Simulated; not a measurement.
# Rh2Fe2, PBEsol +U with spin-orbit coupling: a self-consistent calculation at fixed positions

Program: an electronic-structure code (development build), plane waves with its own PAW datasets. The cell matches entry 1541194 of the Crystallography Open Database, at 1.044 times its volume per atom.

## Input

Lengths are in Å, energies in eV and positions fractional. Keys for the starting density, mixing and convergence are left out.

```yaml
crystal:
  lattice:
    - [3.036607, 3.036607, 0.0]
    - [0.0, 3.036607, 3.036607]
    - [3.036607, 0.0, 3.036607]
  atoms:
    - { symbol: Rh, position: [0.25, 0.25, 0.25], spin: 1, spin_axis: [-0.37906, -0.8443, -0.37878] }
    - { symbol: Rh, position: [0.75, 0.75, 0.75], spin: 1, spin_axis: [-0.97988, 0.13258, 0.1492] }
    - { symbol: Fe, position: [0.0, 0.0, 0.0], spin: 4, spin_axis: [0.41803, -0.72086, -0.55282] }
    - { symbol: Fe, position: [0.5, 0.5, 0.5], spin: 4, spin_axis: [0.72545, 0.66153, 0.19001] }
kpoints:
  mp_grid: { grid: [5, 5, 5], shift: [0.0, 0.0, 0.0] }
magnetization:
  noncollinear: true
  spin_orbit: true
scf:
  occupations: { method: cold, width: 0.0156 }
hamiltonian:
  pseudopotentials: { kind: paw_fr }
  xc: pbesol
  hubbard:
    projectors: all-electron-ortho-atomic
    sites:
      - { species: Fe, l: d, u: 2.69, j: 0.71 }
      - { species: Rh, l: d, u: 1.71, j: 0.5 }
basis:
  ecutwfc: 420
```

## Result

- Free energy: -21575.3452 eV per cell, -5393.8363 eV per atom (its zero depends on the PAW datasets)
- Energy extrapolated to zero smearing: -21575.3452 eV per cell
- Valence electrons: 66
- k-points at the start of the run: 125
- Spin: spinor wavefunctions
- Total spin moment of the cell: about (5.1, -1.6, -2.8) μB

Electrons near each atom are the smooth valence density's integral over a sphere (radii in Å: Rh 1.40, Fe 1.40). The spheres may overlap, only waves up to 11 Å⁻¹ are summed, and the values aren't ionic charges. The spin moments are the program's own, under a smooth weight round each atom that overlaps its neighbours', so an atom can show some of a neighbour's spin and they needn't add up to the total.

| Atom | Electrons | Spin moment (x, y, z), μB |
|---|---|---|
| Rh 1 | 16.35 | 0.59, -0.18, -0.32 |
| Rh 2 | 16.35 | 0.59, -0.18, -0.32 |
| Fe 3 | 15.52 | 0.79, -2.58, -1.79 |
| Fe 4 | 15.52 | 2.90, 1.42, -0.24 |

Eigenvalues of the Hubbard occupation matrices (spin and orbital together):

- Rh 1 4d: 0.68 0.68 0.82 0.83 0.83 0.92 0.92 0.93 0.93 0.93
- Rh 2 4d: 0.68 0.68 0.82 0.83 0.83 0.92 0.92 0.93 0.93 0.93
- Fe 3 3d: 0.11 0.11 0.38 0.42 0.45 0.98 0.98 0.98 0.99 0.99
- Fe 4 3d: 0.11 0.11 0.39 0.42 0.45 0.98 0.98 0.98 0.99 0.99

Long-wave Fourier components of the smooth valence density, as its integral over the cell times exp(-iG·r), in electrons:

| h k l | d, Å | Re | Im |
|---|---|---|---|
| 0 1 1 | 3.037 | 1.18 | 0.00 |
| 1 0 1 | 3.037 | 1.19 | 0.00 |
| 1 1 0 | 3.037 | 1.18 | 0.00 |
| 0 1 -1 | 2.147 | 32.5 | 0.00 |
| 1 0 -1 | 2.147 | 32.5 | 0.00 |
| 1 1 2 | 2.147 | 32.5 | 0.00 |
| 1 2 1 | 2.147 | 32.5 | 0.00 |
| 1 -1 0 | 2.147 | 32.5 | 0.00 |
| 2 1 1 | 2.147 | 32.5 | 0.00 |
| 0 0 2 | 1.753 | 3.99 | 0.00 |
| 0 2 0 | 1.753 | 3.99 | 0.00 |
| 2 0 0 | 1.753 | 3.99 | 0.00 |
| 2 2 2 | 1.753 | 3.99 | 0.00 |
| 0 2 2 | 1.518 | 19.8 | 0.00 |

This state isn't known to be the ground state.
